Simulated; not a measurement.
# Hf5Sn, PBEsol: a self-consistent calculation at fixed positions

Program: an electronic-structure code (development build), plane waves with its own PAW datasets. The cell is a known structure type with other elements put in, at an estimated volume. It was generated, and needn't be a real material.

## Input

Lengths are in Å, energies in eV and positions fractional. Keys for the starting density, mixing and convergence are left out.

```yaml
crystal:
  lattice:
    - [2.599022, 4.501637, 0.0]
    - [-2.599022, 4.501637, 0.0]
    - [-2.599022, 1.500542, 4.877168]
  atoms:
    - { symbol: Hf, position: [0.6693, 0.6614, 0.0079] }
    - { symbol: Hf, position: [0.3307, 0.3386, 0.9921] }
    - { symbol: Sn, position: [0.0, 0.0, 0.0] }
    - { symbol: Hf, position: [0.5, 0.6736, 0.5001] }
    - { symbol: Hf, position: [0.8264, 0.9999, 0.5001] }
    - { symbol: Hf, position: [0.1737, 0.3263, 0.5001] }
kpoints:
  mp_grid: { grid: [4, 5, 4], shift: [0.5, 0.5, 0.5] }
magnetization:
  spin_polarized: false
scf:
  occupations: { method: gaussian, width: 0.0871 }
  lower_state_search: "off"
hamiltonian:
  pseudopotentials: { kind: paw }
  xc: pbesol
basis:
  ecutwfc: 420
```

## Result

- Free energy: -83940.1062 eV per cell, -13990.0177 eV per atom (its zero depends on the PAW datasets)
- Energy extrapolated to zero smearing: -83940.0941 eV per cell
- Valence electrons: 144
- k-points at the start of the run: 40
- Spin: not polarised

Electrons near each atom are the smooth valence density's integral over a sphere (radii in Å: Hf 1.40, Sn 1.40). The spheres may overlap, only waves up to 11 Å⁻¹ are summed, and the values aren't ionic charges.

| Atom | Electrons |
|---|---|
| Hf 1 | 24.29 |
| Hf 2 | 24.29 |
| Sn 3 | 12.64 |
| Hf 4 | 24.30 |
| Hf 5 | 24.30 |
| Hf 6 | 24.30 |

Long-wave Fourier components of the smooth valence density, as its integral over the cell times exp(-iG·r), in electrons:

| h k l | d, Å | Re | Im |
|---|---|---|---|
| 0 0 1 | 4.877 | -10.9 | 0.04 |
| 1 0 0 | 4.303 | -11.6 | -0.01 |
| 1 1 0 | 4.303 | -11.6 | 0.00 |
| 0 1 1 | 4.303 | -11.6 | -0.01 |
| 1 0 -1 | 3.834 | -9.79 | 0.01 |
| 0 1 0 | 3.834 | -9.80 | 0.01 |
| 1 1 1 | 3.834 | -9.80 | -0.01 |
| 1 0 1 | 2.839 | -5.68 | 0.00 |
| 1 1 -1 | 2.839 | -5.68 | 0.00 |
| 0 1 2 | 2.839 | -5.68 | 0.00 |
| 2 1 0 | 2.599 | 15.1 | 40.6 |
| 1 2 1 | 2.599 | 15.1 | -40.7 |
| 1 -1 -1 | 2.599 | 15.1 | -40.7 |
| 1 0 -2 | 2.454 | -11.4 | -0.01 |

This state isn't known to be the ground state.
